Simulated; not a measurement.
# Fe4Ce2, a composed functional: a self-consistent calculation at fixed positions

Program: an electronic-structure code (development build), plane waves with its own PAW datasets. The cell is strained, with displaced atoms. It was generated, and needn't be a real material.

## Input

Lengths are in Å, energies in eV and positions fractional. Keys for the starting density, mixing and convergence are left out.

```yaml
crystal:
  lattice:
    - [0.124136, 3.612547, 3.661486]
    - [3.875162, -0.033482, 3.819104]
    - [3.801139, 3.696142, 0.040541]
  atoms:
    - { symbol: Fe, position: [0.665628, 0.620275, 0.609527] }
    - { symbol: Fe, position: [0.211168, 0.581055, 0.582643] }
    - { symbol: Fe, position: [0.664096, 0.6287, 0.110033] }
    - { symbol: Fe, position: [0.667293, 0.154735, 0.613688] }
    - { symbol: Ce, position: [0.024605, 0.997532, 0.970977] }
    - { symbol: Ce, position: [0.280791, 0.267205, 0.217338] }
kpoints:
  mp_grid: { grid: [4, 4, 4], shift: [0.0, 0.0, 0.0] }
magnetization:
  spin_polarized: false
scf:
  occupations: { method: fermi_dirac, width: 0.056 }
  lower_state_search: standard
hamiltonian:
  pseudopotentials: { kind: paw }
  xc: { exchange: r2scan, correlation: pbe }
basis:
  ecutwfc: 500
```

## Result

- Free energy: -31114.8571 eV per cell, -5185.8095 eV per atom (its zero depends on the PAW datasets)
- Energy extrapolated to zero smearing: -31114.8001 eV per cell
- Valence electrons: 88
- k-points at the start of the run: 36
- Spin: not polarised

Electrons near each atom are the smooth valence density's integral over a sphere (radii in Å: Fe 1.40, Ce 1.40). The spheres may overlap, only waves up to 11 Å⁻¹ are summed, and the values aren't ionic charges.

| Atom | Electrons |
|---|---|
| Fe 1 | 15.71 |
| Fe 2 | 15.78 |
| Fe 3 | 15.71 |
| Fe 4 | 15.78 |
| Ce 5 | 9.49 |
| Ce 6 | 9.50 |

Long-wave Fourier components of the smooth valence density, as its integral over the cell times exp(-iG·r), in electrons:

| h k l | d, Å | Re | Im |
|---|---|---|---|
| 0 1 0 | 4.398 | -16.9 | 7.26 |
| 1 1 1 | 4.343 | -14.3 | -6.71 |
| 0 0 1 | 4.286 | -13.3 | 9.70 |
| 1 0 0 | 4.157 | -11.4 | 13.6 |
| 0 1 1 | 3.772 | 8.77 | 2.48 |
| 1 1 0 | 3.715 | 2.91 | 0.04 |
| 1 0 1 | 3.669 | 0.89 | -0.13 |
| 1 2 1 | 2.720 | 8.43 | 7.21 |
| 0 1 -1 | 2.654 | 7.16 | 1.68 |
| 1 1 2 | 2.650 | 6.00 | 1.93 |
| 1 -1 0 | 2.611 | 9.31 | 2.39 |
| 1 0 -1 | 2.579 | 8.68 | 1.64 |
| 2 1 1 | 2.570 | 5.56 | -2.50 |
| 1 2 2 | 2.302 | 8.55 | -22.8 |

This state isn't known to be the ground state.
